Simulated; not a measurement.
# Br2N2Hf2, revPBE0: a self-consistent calculation at fixed positions

Program: an electronic-structure code (development build), plane waves with its own PAW datasets. The cell matches entry 1532008 of the Crystallography Open Database, at 0.985 times its volume per atom.

## Input

Lengths are in Å, energies in eV and positions fractional. Keys for the starting density, mixing and convergence are left out.

```yaml
crystal:
  lattice:
    - [4.095326, 0.0, 0.0]
    - [0.0, 3.542584, 0.0]
    - [0.0, 0.0, 8.599539]
  atoms:
    - { symbol: Br, position: [0.25, 0.25, 0.3393] }
    - { symbol: Br, position: [0.75, 0.75, 0.6607] }
    - { symbol: "N", position: [0.25, 0.25, 0.959] }
    - { symbol: "N", position: [0.75, 0.75, 0.041] }
    - { symbol: Hf, position: [0.25, 0.75, 0.1] }
    - { symbol: Hf, position: [0.75, 0.25, 0.9] }
kpoints:
  mp_grid: { grid: [3, 4, 1], shift: [0, 0, 0] }
magnetization:
  spin_polarized: false
scf:
  occupations: { method: fermi_dirac }
hamiltonian:
  pseudopotentials: { kind: paw }
  xc: revpbe0
basis:
  ecutwfc: 420
```

## Result

The hybrid ran on the mesh above. Its free energy and density were then corrected to a 5×5×2 mesh, by adding the change that a revPBE run showed between the two meshes.

- Free energy: -37808.5351 eV per cell, -6301.4225 eV per atom (its zero depends on the PAW datasets)
- Valence electrons: 76
- k-points at the start of the run: 6
- Spin: not polarised

Electrons near each atom are the smooth valence density's integral over a sphere (radii in Å: Br 1.40, N 1.02, Hf 1.40). The spheres may overlap, only waves up to 11 Å⁻¹ are summed, and the values aren't ionic charges.

| Atom | Electrons |
|---|---|
| Br 1 | 6.18 |
| Br 2 | 6.18 |
| N 3 | 5.13 |
| N 4 | 5.13 |
| Hf 5 | 24.24 |
| Hf 6 | 24.24 |

Long-wave Fourier components of the smooth valence density, as its integral over the cell times exp(-iG·r), in electrons:

| h k l | d, Å | Re | Im |
|---|---|---|---|
| 0 0 1 | 8.600 | 42.1 | 0.00 |
| 0 0 2 | 4.300 | 16.4 | 0.00 |
| 1 0 1 | 3.697 | -27.4 | 0.00 |
| 1 0 -1 | 3.697 | 27.4 | 0.00 |
| 0 1 1 | 3.276 | 17.6 | 0.00 |
| 0 1 -1 | 3.276 | -17.6 | 0.00 |
| 1 0 2 | 2.966 | -24.3 | 0.00 |
| 1 0 -2 | 2.966 | 24.3 | 0.00 |
| 0 0 3 | 2.866 | -0.10 | 0.00 |
| 0 1 2 | 2.734 | 38.4 | 0.00 |
| 0 1 -2 | 2.734 | -38.4 | 0.00 |
| 1 1 0 | 2.679 | 21.1 | 0.00 |
| 1 -1 0 | 2.679 | -21.1 | 0.00 |
| 1 1 1 | 2.558 | 21.2 | 0.00 |

This state isn't known to be the ground state.
